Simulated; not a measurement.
# KAlS2O8, PBE: a self-consistent calculation at fixed positions

Program: an electronic-structure code (development build), plane waves with its own PAW datasets. The cell is strained, with displaced atoms. It was generated, and needn't be a real material.

## Input

Lengths are in Å, energies in eV and positions fractional. Keys for the starting density, mixing and convergence are left out.

```yaml
crystal:
  lattice:
    - [4.712958, -6.6e-05, 3.4e-05]
    - [-2.356536, 4.08164, 8.3e-05]
    - [5.8e-05, 0.000196, 7.971649]
  atoms:
    - { symbol: K, position: [0.012455, 0.993204, 0.000513] }
    - { symbol: Al, position: [0.985566, 0.992275, 0.504547] }
    - { symbol: S, position: [0.366567, 0.709469, 0.232999] }
    - { symbol: S, position: [0.66316, 0.357593, 0.760695] }
    - { symbol: O, position: [0.31354, 0.6555, 0.986407] }
    - { symbol: O, position: [0.696528, 0.333386, 0.976607] }
    - { symbol: O, position: [0.337093, 0.334451, 0.32193] }
    - { symbol: O, position: [0.673748, 0.011353, 0.336612] }
    - { symbol: O, position: [0.005622, 0.635101, 0.301606] }
    - { symbol: O, position: [0.395196, 0.340286, 0.691292] }
    - { symbol: O, position: [0.998316, 0.664088, 0.682821] }
    - { symbol: O, position: [0.683758, 0.995224, 0.678814] }
kpoints:
  mp_grid: { grid: [5, 5, 3], shift: [0.0, 0.0, 0.0] }
magnetization:
  spin_polarized: false
scf:
  occupations: { method: fermi_dirac }
  lower_state_search: "off"
hamiltonian:
  pseudopotentials: { kind: paw }
  xc: pbe
basis:
  ecutwfc: 420
```

## Result

- Free energy: -8409.5933 eV per cell, -700.7994 eV per atom (its zero depends on the PAW datasets)
- Energy extrapolated to zero smearing: -8409.5836 eV per cell
- Valence electrons: 72
- k-points at the start of the run: 38
- Spin: not polarised

Electrons near each atom are the smooth valence density's integral over a sphere (radii in Å: K 1.40, Al 1.40, S 1.32, O 0.95). The spheres may overlap, only waves up to 11 Å⁻¹ are summed, and the values aren't ionic charges.

| Atom | Electrons |
|---|---|
| K 1 | 7.91 |
| Al 2 | 1.99 |
| S 3 | 6.35 |
| S 4 | 8.15 |
| O 5 | 5.37 |
| O 6 | 5.54 |
| O 7 | 5.53 |
| O 8 | 5.67 |
| O 9 | 5.63 |
| O 10 | 6.09 |
| O 11 | 5.71 |
| O 12 | 5.58 |

Long-wave Fourier components of the smooth valence density, as the integral over the cell of the density times exp(-iG·r), in electrons:

| h k l | d, Å | Re | Im |
|---|---|---|---|
| 0 0 1 | 7.972 | 4.05 | 1.64 |
| 1 -1 0 | 4.082 | -2.74 | -1.43 |
| 0 1 0 | 4.082 | -2.26 | 0.04 |
| 1 0 0 | 4.082 | -1.37 | 1.76 |
| 0 0 2 | 3.986 | -9.36 | 2.35 |
| 0 1 1 | 3.633 | 3.94 | -0.04 |
| 1 -1 -1 | 3.633 | -7.21 | -2.17 |
| 1 0 1 | 3.633 | -4.26 | -3.11 |
| 1 -1 1 | 3.633 | 6.36 | 0.21 |
| 0 1 -1 | 3.633 | -5.28 | 1.58 |
| 1 0 -1 | 3.633 | 9.00 | -0.46 |
| 0 1 2 | 2.852 | 7.27 | -1.00 |
| 1 0 2 | 2.852 | 3.83 | -1.62 |
| 1 -1 -2 | 2.852 | 2.90 | 3.30 |

This state isn't known to be the ground state.
